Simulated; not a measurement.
# ZrPd3, PBE with spin-orbit coupling: a self-consistent calculation at fixed positions

Program: an electronic-structure code (development build), plane waves with its own PAW datasets. The cell is a known structure type with other elements put in, at an estimated volume. It was generated, and needn't be a real material.

## Input

Lengths are in Å, energies in eV and positions fractional. Keys for the starting density, mixing and convergence are left out.

```yaml
crystal:
  lattice:
    - [3.890023, 0.0, 0.0]
    - [0.0, 3.890023, 0.0]
    - [0.0, 0.0, 3.890023]
  atoms:
    - { symbol: Zr, position: [0.0, 0.0, 0.0] }
    - { symbol: Pd, position: [0.0, 0.5, 0.5] }
    - { symbol: Pd, position: [0.5, 0.0, 0.5] }
    - { symbol: Pd, position: [0.5, 0.5, 0.0] }
kpoints:
  mp_grid: { grid: [5, 5, 5], shift: [0.0, 0.0, 0.0] }
magnetization:
  noncollinear: true
  spin_orbit: true
scf:
  occupations: { method: cold, width: 0.0379 }
hamiltonian:
  pseudopotentials: { kind: paw_fr }
  xc: pbe
basis:
  ecutwfc: 420
```

## Result

- Free energy: -25112.2176 eV per cell, -6278.0544 eV per atom (its zero depends on the PAW datasets)
- Energy extrapolated to zero smearing: -25112.2175 eV per cell
- Valence electrons: 66
- k-points at the start of the run: 10
- Spin: spinor wavefunctions, with every site's spin moment under 0.01 μB

Electrons near each atom are the smooth valence density's integral over a sphere (radii in Å: Zr 1.40, Pd 1.40). The spheres may overlap, only waves up to 11 Å⁻¹ are summed, and the values aren't ionic charges.

| Atom | Electrons |
|---|---|
| Zr 1 | 10.26 |
| Pd 2 | 17.61 |
| Pd 3 | 17.61 |
| Pd 4 | 17.61 |

Long-wave Fourier components of the smooth valence density, as the integral over the cell of the density times exp(-iG·r), in electrons:

| h k l | d, Å | Re | Im |
|---|---|---|---|
| 0 0 1 | 3.890 | -6.18 | 0.00 |
| 0 1 0 | 3.890 | -6.18 | 0.00 |
| 1 0 0 | 3.890 | -6.18 | 0.00 |
| 0 1 1 | 2.751 | -5.51 | 0.00 |
| 0 1 -1 | 2.751 | -5.51 | 0.00 |
| 1 0 1 | 2.751 | -5.51 | 0.00 |
| 1 0 -1 | 2.751 | -5.51 | 0.00 |
| 1 1 0 | 2.751 | -5.51 | 0.00 |
| 1 -1 0 | 2.751 | -5.51 | 0.00 |
| 1 1 1 | 2.246 | 29.8 | 0.00 |
| 1 1 -1 | 2.246 | 29.8 | 0.00 |
| 1 -1 1 | 2.246 | 29.8 | 0.00 |
| 1 -1 -1 | 2.246 | 29.8 | 0.00 |
| 0 0 2 | 1.945 | 24.1 | 0.00 |

This state isn't known to be the ground state.
